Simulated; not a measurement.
# BaTiO3, PBE +U: a self-consistent calculation at fixed positions

Program: an electronic-structure code (development build), plane waves with its own PAW datasets. The cell is a slab in vacuum. It was generated, and needn't be a real material.

## Input

Lengths are in Å, energies in eV and positions fractional. Keys for the starting density, mixing and convergence are left out.

```yaml
crystal:
  lattice:
    - [3.994484, 0.0, 0.0]
    - [0.149154, 4.072328, 0.0]
    - [0.0, 0.0, 12.857445]
  atoms:
    - { symbol: Ba, position: [0.998914, 0.976607, 0.080162] }
    - { symbol: Ti, position: [0.507125, 0.478398, 0.21883] }
    - { symbol: O, position: [0.980365, 0.484013, 0.222011] }
    - { symbol: O, position: [0.518566, 0.484482, 0.073742] }
    - { symbol: O, position: [0.508422, 0.985703, 0.226512] }
kpoints:
  mp_grid: { grid: [5, 5, 1], shift: [0.0, 0.5, 0.0] }
magnetization:
  spin_polarized: true
scf:
  occupations: { method: fermi_dirac, width: 0.0137 }
hamiltonian:
  pseudopotentials: { kind: paw }
  xc: pbe
  hubbard:
    projectors: all-electron-ortho-atomic
    sites: [{ species: Ti, l: d, u_eff: 2.83 }]
basis:
  ecutwfc: 420
```

## Result

- Free energy: -10155.4816 eV per cell, -2031.0963 eV per atom (its zero depends on the PAW datasets)
- Energy extrapolated to zero smearing: -10155.4816 eV per cell
- Valence electrons: 40
- k-points at the start of the run: 13
- Spin: collinear, with every site's spin moment under 0.01 μB

Electrons near each atom are the smooth valence density's integral over a sphere (radii in Å: Ba 1.40, Ti 1.40, O 0.95). The spheres may overlap, only waves up to 11 Å⁻¹ are summed, and the values aren't ionic charges.

| Atom | Electrons |
|---|---|
| Ba 1 | 7.41 |
| Ti 2 | 11.56 |
| O 3 | 5.69 |
| O 4 | 5.65 |
| O 5 | 5.65 |

Eigenvalues of the Hubbard occupation matrices (spin up; spin down):

- Ti 2 3d: 0.18 0.18 0.19 0.27 0.29; 0.18 0.18 0.19 0.27 0.29

Long-wave Fourier components of the smooth valence density, as its integral over the cell times exp(-iG·r), in electrons:

| h k l | d, Å | Re | Im |
|---|---|---|---|
| 0 0 1 | 12.857 | 17.6 | -30.3 |
| 0 0 2 | 6.429 | -13.0 | -18.8 |
| 0 0 3 | 4.286 | -8.60 | 5.82 |
| 0 1 0 | 4.072 | -8.44 | -0.96 |
| 1 0 0 | 3.992 | -8.48 | 1.98 |
| 0 1 1 | 3.882 | -3.17 | 7.82 |
| 0 1 -1 | 3.882 | -1.11 | -7.95 |
| 1 0 1 | 3.812 | -0.28 | 8.77 |
| 1 0 -1 | 3.812 | -3.41 | -7.19 |
| 0 1 2 | 3.440 | 5.99 | 4.68 |
| 0 1 -2 | 3.440 | 6.60 | -2.54 |
| 1 0 2 | 3.391 | 7.41 | 2.30 |
| 1 0 -2 | 3.391 | 5.62 | -3.89 |
| 0 0 4 | 3.214 | 9.93 | 2.86 |

This state isn't known to be the ground state.
